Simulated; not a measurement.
# Ti2As2, PBEsol: a self-consistent calculation at fixed positions

Program: an electronic-structure code (development build), plane waves with its own PAW datasets. The cell is a known structure type with other elements put in, at an estimated volume. It was generated, and needn't be a real material.

## Input

Lengths are in Å, energies in eV and positions fractional. Keys for the starting density, mixing and convergence are left out.

```yaml
crystal:
  lattice:
    - [2.6527458, 2.6527458, 5.3054916]
    - [-2.6527458, 2.6527458, 0.0]
    - [2.6527458, 2.6527458, 0.0]
  atoms:
    - { symbol: Ti, position: [0.0, 0.0, 0.0], spin: 1, spin_axis: [-0.77092, 0.5868, -0.24767] }
    - { symbol: Ti, position: [0.5, 0.5, 0.0], spin: 1, spin_axis: [-0.72794, -0.66308, -0.17445] }
    - { symbol: As, position: [0.0, 0.5, 0.5] }
    - { symbol: As, position: [0.5, 0.0, 0.5] }
kpoints:
  mp_grid: { grid: [4, 5, 6], shift: [0.0, 0.5, 0.5] }
magnetization:
  noncollinear: true
  spin_orbit: false
scf:
  occupations: { method: fermi_dirac }
hamiltonian:
  pseudopotentials: { kind: paw }
  xc: pbesol
basis:
  ecutwfc: 420
```

## Result

- Free energy: -14577.1604 eV per cell, -3644.2901 eV per atom (its zero depends on the PAW datasets)
- Energy extrapolated to zero smearing: -14577.0998 eV per cell
- Valence electrons: 54
- k-points at the start of the run: 36
- Spin: spinor wavefunctions, with every site's spin moment under 0.01 μB

Electrons near each atom are the smooth valence density's integral over a sphere (radii in Å: Ti 1.40, As 1.40). The spheres may overlap, only waves up to 11 Å⁻¹ are summed, and the values aren't ionic charges.

| Atom | Electrons |
|---|---|
| Ti 1 | 10.80 |
| Ti 2 | 10.80 |
| As 3 | 14.29 |
| As 4 | 14.29 |

Long-wave Fourier components of the smooth valence density, as the integral over the cell of the density times exp(-iG·r), in electrons:

| h k l | d, Å | Re | Im |
|---|---|---|---|
| 0 0 1 | 3.063 | -5.72 | 0.00 |
| 1 1 0 | 3.063 | -5.71 | 0.00 |
| 1 -1 0 | 3.063 | -5.71 | 0.00 |
| 2 0 1 | 3.063 | -5.72 | 0.00 |
| 1 1 1 | 2.653 | 31.4 | 0.00 |
| 1 -1 1 | 2.653 | 31.4 | 0.00 |
| 2 0 0 | 2.653 | 31.4 | 0.00 |
| 3 1 1 | 1.876 | 22.2 | 0.00 |
| 3 -1 1 | 1.876 | 22.2 | 0.00 |
| 0 2 0 | 1.876 | 22.2 | 0.00 |
| 1 1 -1 | 1.876 | 22.2 | 0.00 |
| 1 -1 -1 | 1.876 | 22.2 | 0.00 |
| 2 0 2 | 1.876 | 22.2 | 0.00 |
| 0 2 1 | 1.600 | -4.11 | 0.00 |

This state isn't known to be the ground state.
